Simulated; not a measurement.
# Bi2O9PbNb2F, r2SCAN: a self-consistent calculation at fixed positions

Program: an electronic-structure code (development build), plane waves with its own PAW datasets. The cell is a crystal's, with a point defect. It was generated, and needn't be a real material.

## Input

Lengths are in Å, energies in eV and positions fractional. Keys for the starting density, mixing and convergence are left out.

```yaml
crystal:
  lattice:
    - [-2.85205, 2.822752, 0.016581]
    - [2.7032, -0.071627, 13.383532]
    - [2.78968, 2.760507, -0.034043]
  atoms:
    - { symbol: Bi, position: [0.224941, 0.407316, 0.75736] }
    - { symbol: Bi, position: [0.774472, 0.597354, 0.213049] }
    - { symbol: O, position: [0.217284, 0.493051, 0.272466] }
    - { symbol: O, position: [0.518354, 0.004588, 0.49823] }
    - { symbol: Pb, position: [0.005598, 0.98963, 0.030989] }
    - { symbol: O, position: [0.055585, 0.173042, 0.418018] }
    - { symbol: O, position: [0.410952, 0.829385, 0.062787] }
    - { symbol: Nb, position: [0.453228, 0.825471, 0.555087] }
    - { symbol: Nb, position: [0.560804, 0.168987, 0.42085] }
    - { symbol: O, position: [0.362619, 0.638432, 0.707018] }
    - { symbol: O, position: [0.716186, 0.346537, 0.341595] }
    - { symbol: O, position: [0.908621, 0.827405, 0.571344] }
    - { symbol: O, position: [0.619662, 0.177309, 0.876641] }
    - { symbol: O, position: [0.724196, 0.499685, 0.753461] }
    - { symbol: F, position: [0.872375, 0.747425, 0.306481] }
kpoints:
  mp_grid: { grid: [5, 2, 5], shift: [0.5, 0.0, 0.0] }
magnetization:
  spin_polarized: false
scf:
  occupations: { method: fermi_dirac }
  lower_state_search: "off"
hamiltonian:
  pseudopotentials: { kind: paw }
  xc: r2scan
basis:
  ecutwfc: 500
```

## Result

- Free energy: -51792.4894 eV per cell, -3452.8326 eV per atom (its zero depends on the PAW datasets)
- Energy extrapolated to zero smearing: -51792.4062 eV per cell
- Valence electrons: 131
- k-points at the start of the run: 26
- Spin: not polarised

Electrons near each atom are the smooth valence density's integral over a sphere (radii in Å: Bi 1.40, O 0.95, Pb 1.40, Nb 1.40, F 0.96). The spheres may overlap, only waves up to 11 Å⁻¹ are summed, and the values aren't ionic charges.

| Atom | Electrons |
|---|---|
| Bi 1 | 12.60 |
| Bi 2 | 12.54 |
| O 3 | 5.66 |
| O 4 | 5.60 |
| Pb 5 | 11.71 |
| O 6 | 5.72 |
| O 7 | 5.78 |
| Nb 8 | 11.73 |
| Nb 9 | 11.66 |
| O 10 | 5.46 |
| O 11 | 5.45 |
| O 12 | 5.83 |
| O 13 | 5.78 |
| O 14 | 5.64 |
| F 15 | 6.84 |

Long-wave Fourier components of the smooth valence density, as its integral over the cell times exp(-iG·r), in electrons:

| h k l | d, Å | Re | Im |
|---|---|---|---|
| 0 1 0 | 13.407 | -1.05 | 7.39 |
| 0 2 0 | 6.704 | 3.43 | 0.83 |
| 0 3 0 | 4.469 | -19.7 | -4.48 |
| 1 0 0 | 3.973 | -7.59 | 8.33 |
| 1 -1 0 | 3.964 | -0.92 | -0.73 |
| 0 0 1 | 3.892 | -15.9 | -6.32 |
| 0 1 1 | 3.873 | 1.16 | -1.76 |
| 1 1 0 | 3.672 | -4.48 | 2.88 |
| 1 -2 0 | 3.650 | -5.39 | -9.39 |
| 0 1 -1 | 3.616 | -6.28 | 3.98 |
| 0 2 1 | 3.571 | 2.59 | 4.00 |
| 0 4 0 | 3.352 | -5.28 | 1.92 |
| 1 2 0 | 3.225 | 21.5 | -4.14 |
| 1 -3 0 | 3.200 | 22.6 | 3.23 |

This state isn't known to be the ground state.
